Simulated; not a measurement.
# B15, r2SCAN: a self-consistent calculation at fixed positions

Program: an electronic-structure code (development build), plane waves with its own PAW datasets. The cell is a slab in vacuum. It was generated, and needn't be a real material.

## Input

Lengths are in Å, energies in eV and positions fractional. Keys for the starting density, mixing and convergence are left out.

```yaml
crystal:
  lattice:
    - [8.616416, 0.0, 0.0]
    - [-1.699875, -5.146371, 0.0]
    - [0.0, 0.0, 18.13787961]
  atoms:
    - { symbol: B, position: [0.721934, 0.316149, 0.4905931] }
    - { symbol: B, position: [0.95673, 0.257633, 0.47990128] }
    - { symbol: B, position: [0.448805, 0.744171, 0.46863251] }
    - { symbol: B, position: [0.948472, 0.733887, 0.48024968] }
    - { symbol: B, position: [0.487154, 0.51487, 0.51892919] }
    - { symbol: B, position: [0.510887, 0.002517, 0.52416343] }
    - { symbol: B, position: [0.973153, 0.985712, 0.53136749] }
    - { symbol: B, position: [0.151201, 0.250416, 0.47241954] }
    - { symbol: B, position: [0.620489, 0.798539, 0.5117281] }
    - { symbol: B, position: [0.133041, 0.878918, 0.48441415] }
    - { symbol: B, position: [0.299998, 0.48085, 0.52404283] }
    - { symbol: B, position: [0.287296, 0.791219, 0.52649729] }
    - { symbol: B, position: [0.807634, 0.891044, 0.48871783] }
    - { symbol: B, position: [0.90354, 0.470606, 0.51096801] }
    - { symbol: B, position: [0.539902, 0.244191, 0.47359428] }
kpoints:
  mp_grid: { grid: [3, 4, 1], shift: [0.0, 0.5, 0.0] }
magnetization:
  spin_polarized: false
scf:
  occupations: { method: fermi_dirac }
  lower_state_search: "off"
hamiltonian:
  pseudopotentials: { kind: paw }
  xc: r2scan
efield:
  axis: 3
  dipole_correction: true
  amplitude: 0.187
basis:
  ecutwfc: 500
```

## Result

- Free energy: -2327.4034 eV per cell, -155.1602 eV per atom (its zero depends on the PAW datasets)
- Energy extrapolated to zero smearing: -2327.2928 eV per cell
- Valence electrons: 45
- k-points at the start of the run: 6
- Spin: not polarised

Electrons near each atom are the smooth valence density's integral over a sphere (radii in Å: B 1.15). The spheres may overlap, only waves up to 11 Å⁻¹ are summed, and the values aren't ionic charges.

| Atom | Electrons |
|---|---|
| B 1 | 3.04 |
| B 2 | 3.37 |
| B 3 | 3.36 |
| B 4 | 3.91 |
| B 5 | 3.46 |
| B 6 | 3.41 |
| B 7 | 3.32 |
| B 8 | 2.81 |
| B 9 | 3.68 |
| B 10 | 3.15 |
| B 11 | 3.28 |
| B 12 | 2.99 |
| B 13 | 3.40 |
| B 14 | 3.73 |
| B 15 | 3.27 |

Long-wave Fourier components of the smooth valence density, as its integral over the cell times exp(-iG·r), in electrons:

| h k l | d, Å | Re | Im |
|---|---|---|---|
| 0 0 1 | 18.138 | -43.6 | -0.29 |
| 0 0 2 | 9.069 | 39.7 | 0.52 |
| 1 0 0 | 8.182 | -0.05 | 1.01 |
| 1 0 1 | 7.458 | 0.45 | -1.76 |
| 1 0 -1 | 7.458 | -0.39 | -0.37 |
| 1 0 2 | 6.075 | -0.73 | 2.49 |
| 1 0 -2 | 6.075 | 0.81 | -0.09 |
| 0 0 3 | 6.046 | -34.1 | -0.66 |
| 0 1 0 | 5.146 | 0.94 | 2.73 |
| 1 -1 0 | 5.144 | 0.21 | 2.56 |
| 0 1 1 | 4.951 | -1.60 | -2.72 |
| 0 1 -1 | 4.951 | -0.18 | -2.62 |
| 1 -1 1 | 4.948 | -0.66 | -2.49 |
| 1 -1 -1 | 4.948 | 0.27 | -2.43 |

This state isn't known to be the ground state.
